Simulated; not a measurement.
# SbSe4Na3, a composed functional: a self-consistent calculation at fixed positions

Program: an electronic-structure code (development build), plane waves with its own PAW datasets. The cell is a slab in vacuum. It was generated, and needn't be a real material.

## Input

Lengths are in Å, energies in eV and positions fractional. Keys for the starting density, mixing and convergence are left out.

```yaml
crystal:
  lattice:
    - [6.454073, 0.0, 0.0]
    - [-2.412471, 6.052511, 0.0]
    - [0.0, 0.0, 17.929902]
  atoms:
    - { symbol: Sb, position: [0.74192, 0.235799, 0.1338] }
    - { symbol: Se, position: [0.033215, 0.447227, 0.218424] }
    - { symbol: Se, position: [0.394889, 0.198834, 0.116931] }
    - { symbol: Se, position: [0.018048, 0.403976, 0.020257] }
    - { symbol: Se, position: [0.772469, 0.86526, 0.129933] }
    - { symbol: Na, position: [0.572923, 0.499808, 0.259981] }
    - { symbol: Na, position: [0.039158, 0.965586, 0.227992] }
    - { symbol: Na, position: [0.262958, 0.769199, 0.121953] }
kpoints:
  mp_grid: { grid: [3, 3, 1], shift: [0.5, 0.0, 0.0] }
magnetization:
  spin_polarized: false
scf:
  occupations: { method: fermi_dirac }
  lower_state_search: "off"
hamiltonian:
  pseudopotentials: { kind: paw }
  xc: { exchange: r2scan, correlation: pbe }
basis:
  ecutwfc: 500
```

## Result

- Free energy: -32877.5531 eV per cell, -4109.6941 eV per atom (its zero depends on the PAW datasets)
- Energy extrapolated to zero smearing: -32877.5504 eV per cell
- Valence electrons: 106
- k-points at the start of the run: 5
- Spin: not polarised

Electrons near each atom are the smooth valence density's integral over a sphere (radii in Å: Sb 1.40, Se 1.40, Na 1.40). The spheres may overlap, only waves up to 11 Å⁻¹ are summed, and the values aren't ionic charges.

| Atom | Electrons |
|---|---|
| Sb 1 | 13.40 |
| Se 2 | 15.16 |
| Se 3 | 15.31 |
| Se 4 | 14.90 |
| Se 5 | 15.13 |
| Na 6 | 8.13 |
| Na 7 | 8.40 |
| Na 8 | 8.36 |

Long-wave Fourier components of the smooth valence density, as its integral over the cell times exp(-iG·r), in electrons:

| h k l | d, Å | Re | Im |
|---|---|---|---|
| 0 0 1 | 17.930 | 58.5 | -74.1 |
| 0 0 2 | 8.965 | -16.4 | -63.9 |
| 0 1 0 | 6.053 | -9.66 | -18.7 |
| 1 0 0 | 5.995 | 18.8 | 7.16 |
| 0 0 3 | 5.977 | -32.0 | -12.2 |
| 0 1 1 | 5.735 | -10.5 | -10.3 |
| 0 1 -1 | 5.735 | 7.39 | -17.6 |
| 1 0 1 | 5.686 | 17.2 | -6.07 |
| 1 0 -1 | 5.686 | 3.83 | 12.4 |
| 1 -1 0 | 5.367 | -12.4 | 4.35 |
| 1 -1 1 | 5.142 | -15.9 | 7.90 |
| 1 -1 -1 | 5.142 | -12.7 | 3.74 |
| 0 1 2 | 5.016 | -8.63 | -16.0 |
| 0 1 -2 | 5.016 | 11.1 | 5.22 |

This state isn't known to be the ground state.
